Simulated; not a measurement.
# Rb3Cl7Sc, r2SCAN: a self-consistent calculation at fixed positions

Program: an electronic-structure code (development build), plane waves with its own PAW datasets. The cell is a crystal's, with a point defect. It was generated, and needn't be a real material.

## Input

Lengths are in Å, energies in eV and positions fractional. Keys for the starting density, mixing and convergence are left out.

```yaml
crystal:
  lattice:
    - [0.032945, 5.392869, 5.361024]
    - [5.412192, -0.000806, 5.394776]
    - [5.489404, 5.503832, -0.078019]
  atoms:
    - { symbol: Rb, position: [0.276856, 0.23513, 0.259953] }
    - { symbol: Rb, position: [0.754959, 0.744845, 0.752449] }
    - { symbol: Rb, position: [0.495771, 0.517398, 0.503715] }
    - { symbol: Cl, position: [0.224556, 0.767815, 0.772826] }
    - { symbol: Cl, position: [0.784118, 0.19671, 0.775581] }
    - { symbol: Cl, position: [0.753141, 0.228376, 0.248193] }
    - { symbol: Cl, position: [0.234026, 0.777191, 0.211287] }
    - { symbol: Cl, position: [0.763196, 0.77743, 0.238194] }
    - { symbol: Cl, position: [0.238197, 0.231755, 0.768015] }
    - { symbol: Sc, position: [0.995766, 0.006717, 0.992134] }
    - { symbol: Cl, position: [0.524753, 0.905458, 0.456606] }
kpoints:
  mp_grid: { grid: [3, 3, 3], shift: [0.5, 0.5, 0.5] }
magnetization:
  spin_polarized: false
scf:
  occupations: { method: gaussian, width: 0.2979 }
  lower_state_search: "off"
hamiltonian:
  pseudopotentials: { kind: paw }
  xc: r2scan
total_charge: -1
basis:
  ecutwfc: 500
```

## Result

- Free energy: -19571.9998 eV per cell, -1779.2727 eV per atom (its zero depends on the PAW datasets)
- Energy extrapolated to zero smearing: -19571.9550 eV per cell
- Valence electrons: 88
- k-points at the start of the run: 14
- Spin: not polarised

Electrons near each atom are the smooth valence density's integral over a sphere (radii in Å: Rb 1.40, Cl 1.28, Sc 1.40). The spheres may overlap, only waves up to 11 Å⁻¹ are summed, and the values aren't ionic charges.

| Atom | Electrons |
|---|---|
| Rb 1 | 7.53 |
| Rb 2 | 7.46 |
| Rb 3 | 7.59 |
| Cl 4 | 6.35 |
| Cl 5 | 6.32 |
| Cl 6 | 6.28 |
| Cl 7 | 6.28 |
| Cl 8 | 6.60 |
| Cl 9 | 6.28 |
| Sc 10 | 9.68 |
| Cl 11 | 6.72 |

Long-wave Fourier components of the smooth valence density, as its integral over the cell times exp(-iG·r), in electrons:

| h k l | d, Å | Re | Im |
|---|---|---|---|
| 0 0 1 | 6.376 | 0.39 | -0.98 |
| 0 1 0 | 6.257 | 13.8 | 4.05 |
| 1 1 1 | 6.255 | 11.7 | 5.02 |
| 1 0 0 | 6.205 | -0.96 | 0.89 |
| 1 0 1 | 5.447 | 20.6 | 3.16 |
| 0 1 1 | 5.433 | 9.88 | -3.93 |
| 1 1 0 | 5.416 | 8.69 | -0.98 |
| 1 1 2 | 3.886 | 12.1 | -6.32 |
| 0 1 -1 | 3.881 | 10.9 | -1.04 |
| 1 0 -1 | 3.851 | 19.0 | -4.72 |
| 1 2 1 | 3.821 | 15.7 | 4.92 |
| 1 -1 0 | 3.809 | 11.4 | 3.44 |
| 2 1 1 | 3.802 | 10.4 | -2.99 |
| 1 0 2 | 3.322 | -3.57 | -0.90 |

This state isn't known to be the ground state.
